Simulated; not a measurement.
# Ca2WO8, PBE: a self-consistent calculation at fixed positions

Program: an electronic-structure code (development build), plane waves with its own PAW datasets. The cell is a crystal's, with a point defect. It was generated, and needn't be a real material.

## Input

Lengths are in Å, energies in eV and positions fractional. Keys for the starting density, mixing and convergence are left out.

```yaml
crystal:
  lattice:
    - [-0.013, 5.09846, -1.3e-05]
    - [5.089279, -0.013, -0.044931]
    - [2.586875, 2.542745, -5.583647]
  atoms:
    - { symbol: Ca, position: [0.892174, 0.619635, 0.765304] }
    - { symbol: Ca, position: [0.166932, 0.354803, 0.262328] }
    - { symbol: W, position: [0.396445, 0.11113, 0.732319] }
    - { symbol: O, position: [0.251386, 0.397185, 0.524892] }
    - { symbol: O, position: [0.859558, 0.225294, 0.081907] }
    - { symbol: O, position: [0.753099, 0.034617, 0.551586] }
    - { symbol: O, position: [0.594769, 0.779065, 0.057977] }
    - { symbol: O, position: [0.78273, 0.599454, 0.443471] }
    - { symbol: O, position: [0.123558, 0.761971, 0.907377] }
    - { symbol: O, position: [0.283702, 0.954946, 0.427915] }
    - { symbol: O, position: [0.429287, 0.280143, 0.918674] }
kpoints:
  mp_grid: { grid: [4, 4, 3], shift: [0.0, 0.5, 0.0] }
magnetization:
  spin_polarized: false
scf:
  occupations: { method: fermi_dirac }
  lower_state_search: "off"
hamiltonian:
  pseudopotentials: { kind: paw }
  xc: pbe
basis:
  ecutwfc: 420
```

## Result

- Free energy: -18548.4663 eV per cell, -1686.2242 eV per atom (its zero depends on the PAW datasets)
- Energy extrapolated to zero smearing: -18548.1613 eV per cell
- Valence electrons: 82
- k-points at the start of the run: 24
- Spin: not polarised

Electrons near each atom are the smooth valence density's integral over a sphere (radii in Å: Ca 1.40, W 1.40, O 0.95). The spheres may overlap, only waves up to 11 Å⁻¹ are summed, and the values aren't ionic charges.

| Atom | Electrons |
|---|---|
| Ca 1 | 8.85 |
| Ca 2 | 8.87 |
| W 3 | 13.07 |
| O 4 | 5.61 |
| O 5 | 5.28 |
| O 6 | 5.61 |
| O 7 | 5.26 |
| O 8 | 5.26 |
| O 9 | 5.67 |
| O 10 | 5.36 |
| O 11 | 5.66 |

Long-wave Fourier components of the smooth valence density, as its integral over the cell times exp(-iG·r), in electrons:

| h k l | d, Å | Re | Im |
|---|---|---|---|
| 0 0 1 | 5.561 | -2.55 | 10.2 |
| 0 1 1 | 4.658 | -4.28 | 7.82 |
| 1 0 1 | 4.635 | -1.19 | -3.15 |
| 1 0 0 | 4.635 | -0.43 | -6.81 |
| 0 1 0 | 4.597 | 0.64 | -6.87 |
| 1 -1 0 | 3.611 | -0.16 | -8.32 |
| 1 1 1 | 3.592 | -3.83 | -6.31 |
| 1 -1 -1 | 3.046 | -22.4 | 3.62 |
| 1 1 2 | 3.035 | 13.2 | -0.80 |
| 0 1 2 | 3.022 | -3.45 | 0.37 |
| 1 -1 1 | 3.011 | 16.7 | -3.61 |
| 1 1 0 | 3.001 | -20.0 | 4.02 |
| 1 0 2 | 2.998 | 6.48 | 8.64 |
| 1 0 -1 | 2.998 | -0.89 | 6.45 |

This state isn't known to be the ground state.
